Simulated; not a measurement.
# BiAs3B4La2, LDA: a self-consistent calculation at fixed positions

Program: an electronic-structure code (development build), plane waves with its own PAW datasets. The cell is a crystal's, with a point defect. It was generated, and needn't be a real material.

## Input

Lengths are in Å, energies in eV and positions fractional. Keys for the starting density, mixing and convergence are left out.

```yaml
crystal:
  lattice:
    - [6.320759, 0.045576, 0.095753]
    - [0.045576, 5.840106, 0.065749]
    - [0.064172, 0.044064, 4.261031]
  atoms:
    - { symbol: Bi, position: [0.161292, 0.663761, 0.492135] }
    - { symbol: As, position: [0.33855, 0.170372, 0.49291] }
    - { symbol: As, position: [0.836862, 0.345017, 0.493937] }
    - { symbol: As, position: [0.659258, 0.83651, 0.501521] }
    - { symbol: B, position: [0.366265, 0.863735, 0.50528] }
    - { symbol: B, position: [0.137964, 0.35843, 0.491642] }
    - { symbol: B, position: [0.633118, 0.138299, 0.504104] }
    - { symbol: B, position: [0.857742, 0.642016, 0.50661] }
    - { symbol: La, position: [0.998995, 0.000553, 0.002376] }
    - { symbol: La, position: [0.486377, 0.505797, 0.998571] }
kpoints:
  mp_grid: { grid: [3, 3, 4], shift: [0.0, 0.5, 0.0] }
magnetization:
  spin_polarized: false
scf:
  occupations: { method: fermi_dirac }
  lower_state_search: "off"
hamiltonian:
  pseudopotentials: { kind: paw }
  xc: lda
basis:
  ecutwfc: 420
```

## Result

- Free energy: -39144.2745 eV per cell, -3914.4274 eV per atom (its zero depends on the PAW datasets)
- Energy extrapolated to zero smearing: -39144.2178 eV per cell
- Valence electrons: 94
- k-points at the start of the run: 19
- Spin: not polarised

Electrons near each atom are the smooth valence density's integral over a sphere (radii in Å: Bi 1.40, As 1.40, B 1.15, La 1.40). The spheres may overlap, only waves up to 11 Å⁻¹ are summed, and the values aren't ionic charges.

| Atom | Electrons |
|---|---|
| Bi 1 | 14.36 |
| As 2 | 15.46 |
| As 3 | 15.34 |
| As 4 | 15.46 |
| B 5 | 4.15 |
| B 6 | 4.29 |
| B 7 | 3.79 |
| B 8 | 4.21 |
| La 9 | 8.39 |
| La 10 | 8.40 |

Long-wave Fourier components of the smooth valence density, as its integral over the cell times exp(-iG·r), in electrons:

| h k l | d, Å | Re | Im |
|---|---|---|---|
| 1 0 0 | 6.318 | -0.83 | 0.01 |
| 0 1 0 | 5.839 | -0.49 | -0.41 |
| 1 1 0 | 4.319 | -5.15 | -0.90 |
| 0 0 1 | 4.259 | -42.3 | -1.34 |
| 1 -1 0 | 4.257 | -2.09 | 0.37 |
| 1 0 1 | 3.582 | 0.64 | -2.46 |
| 1 0 -1 | 3.483 | 1.97 | -1.54 |
| 0 1 1 | 3.476 | -0.77 | 1.94 |
| 0 1 -1 | 3.406 | 0.45 | 1.48 |
| 2 0 0 | 3.159 | -9.64 | 2.51 |
| 1 1 1 | 3.089 | 23.7 | 2.12 |
| 1 -1 1 | 3.018 | 18.6 | 1.39 |
| 1 -1 -1 | 3.004 | 19.2 | 0.43 |
| 1 1 -1 | 2.979 | 22.7 | 2.13 |

This state isn't known to be the ground state.
